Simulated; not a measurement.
# Pr6C4Al2, r2SCAN: a self-consistent calculation at fixed positions

Program: an electronic-structure code (development build), plane waves with its own PAW datasets. The cell is a known structure type with other elements put in, at an estimated volume. It was generated, and needn't be a real material.

## Input

Lengths are in Å, energies in eV and positions fractional. Keys for the starting density, mixing and convergence are left out.

```yaml
crystal:
  lattice:
    - [1.803839, 3.12434, 0.0]
    - [-1.803839, 3.12434, 0.0]
    - [0.0, 0.0, 21.996027]
  atoms:
    - { symbol: Pr, position: [0.0, 0.0, 0.0] }
    - { symbol: Pr, position: [0.0, 0.0, 0.5] }
    - { symbol: C, position: [0.3333, 0.3334, 0.5701] }
    - { symbol: C, position: [0.6666, 0.6667, 0.0701] }
    - { symbol: C, position: [0.3333, 0.3334, 0.9299] }
    - { symbol: C, position: [0.6667, 0.6667, 0.4299] }
    - { symbol: Pr, position: [0.3333, 0.3334, 0.129] }
    - { symbol: Pr, position: [0.6666, 0.6667, 0.629] }
    - { symbol: Pr, position: [0.3333, 0.3334, 0.371] }
    - { symbol: Pr, position: [0.6667, 0.6667, 0.871] }
    - { symbol: Al, position: [0.0, 0.0, 0.25] }
    - { symbol: Al, position: [0.0, 0.0, 0.75] }
kpoints:
  mp_grid: { grid: [6, 6, 1], shift: [0.0, 0.0, 0.0] }
magnetization:
  spin_polarized: false
scf:
  occupations: { method: gaussian, width: 0.1326 }
  lower_state_search: standard
hamiltonian:
  pseudopotentials: { kind: paw }
  xc: r2scan
basis:
  ecutwfc: 500
```

## Result

- Free energy: -43774.7884 eV per cell, -3647.8990 eV per atom (its zero depends on the PAW datasets)
- Energy extrapolated to zero smearing: -43774.6307 eV per cell
- Valence electrons: 100
- k-points at the start of the run: 13
- Spin: not polarised

Electrons near each atom are the smooth valence density's integral over a sphere (radii in Å: Pr 1.40, C 1.06, Al 1.40). The spheres may overlap, only waves up to 11 Å⁻¹ are summed, and the values aren't ionic charges.

| Atom | Electrons |
|---|---|
| Pr 1 | 10.51 |
| Pr 2 | 10.51 |
| C 3 | 3.74 |
| C 4 | 3.74 |
| C 5 | 3.74 |
| C 6 | 3.74 |
| Pr 7 | 10.54 |
| Pr 8 | 10.54 |
| Pr 9 | 10.54 |
| Pr 10 | 10.54 |
| Al 11 | 1.77 |
| Al 12 | 1.77 |

Long-wave Fourier components of the smooth valence density, as its integral over the cell times exp(-iG·r), in electrons:

| h k l | d, Å | Re | Im |
|---|---|---|---|
| 0 0 2 | 10.998 | 26.3 | 0.00 |
| 0 0 4 | 5.499 | -18.3 | 0.00 |
| 0 0 6 | 3.666 | 5.98 | 0.00 |
| 0 1 0 | 3.124 | -3.97 | 0.01 |
| 1 0 0 | 3.124 | -3.97 | 0.00 |
| 1 1 0 | 3.124 | -3.97 | 0.00 |
| 0 1 1 | 3.093 | -10.7 | 0.00 |
| 0 1 -1 | 3.093 | 10.7 | 0.00 |
| 1 0 1 | 3.093 | -10.7 | 0.00 |
| 1 0 -1 | 3.093 | 10.7 | 0.00 |
| 1 1 1 | 3.093 | 10.7 | 0.00 |
| 1 1 -1 | 3.093 | -10.7 | 0.00 |
| 0 1 2 | 3.005 | 7.53 | 0.00 |
| 0 1 -2 | 3.005 | 7.53 | 0.00 |

This state isn't known to be the ground state.
